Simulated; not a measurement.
# Si4, PBE: a self-consistent calculation at fixed positions

Program: an electronic-structure code (development build), plane waves with its own PAW datasets. The system is an isolated atom, molecule or cluster in a periodic box.

## Input

Lengths are in Å, energies in eV and positions fractional. Keys for the starting density, mixing and convergence are left out.

```yaml
crystal:
  lattice:
    - [12.15826, 0.0, 0.0]
    - [0.0, 10.759482, 0.0]
    - [0.0, 0.0, 11.713369]
  atoms:
    - { symbol: Si, position: [0.512920143, 0.517489295, 0.484404055] }
    - { symbol: Si, position: [0.536505028, 0.396717856, 0.635589182] }
    - { symbol: Si, position: [0.648923558, 0.549582362, 0.364410818] }
    - { symbol: Si, position: [0.351076442, 0.603282144, 0.450725865] }
kpoints:
  mp_grid: { grid: [1, 1, 1], shift: [0.0, 0.0, 0.0] }
magnetization:
  spin_polarized: false
scf:
  occupations: { method: fermi_dirac, width: 0.0157 }
  lower_state_search: "off"
hamiltonian:
  pseudopotentials: { kind: paw }
  xc: pbe
basis:
  ecutwfc: 420
```

## Result

- Free energy: -2533.5956 eV per cell, -633.3989 eV per atom (its zero depends on the PAW datasets)
- Energy extrapolated to zero smearing: -2533.5692 eV per cell
- Valence electrons: 16
- k-points at the start of the run: 1
- Spin: not polarised

Electrons near each atom are the smooth valence density's integral over a sphere (radii in Å: Si 1.40). The spheres may overlap, only waves up to 11 Å⁻¹ are summed, and the values aren't ionic charges.

| Atom | Electrons |
|---|---|
| Si 1 | 3.72 |
| Si 2 | 2.88 |
| Si 3 | 2.89 |
| Si 4 | 2.88 |

Long-wave Fourier components of the smooth valence density, as its integral over the cell times exp(-iG·r), in electrons:

| h k l | d, Å | Re | Im |
|---|---|---|---|
| 1 0 0 | 12.158 | -11.6 | 1.13 |
| 0 0 1 | 11.713 | -11.9 | -1.48 |
| 0 1 0 | 10.759 | -12.7 | 1.50 |
| 1 0 1 | 8.435 | 9.39 | 0.00 |
| 1 0 -1 | 8.435 | 8.05 | 0.04 |
| 1 1 0 | 8.057 | 10.5 | -1.48 |
| 1 -1 0 | 8.057 | 8.07 | -1.07 |
| 0 1 1 | 7.924 | 12.5 | -0.09 |
| 0 1 -1 | 7.924 | 6.64 | -3.11 |
| 1 1 1 | 6.638 | -11.2 | 1.02 |
| 1 1 -1 | 6.638 | -5.34 | 0.69 |
| 1 -1 1 | 6.638 | -4.59 | -0.96 |
| 1 -1 -1 | 6.638 | -7.27 | 0.41 |
| 2 0 0 | 6.079 | 3.82 | -1.74 |

This state isn't known to be the ground state.
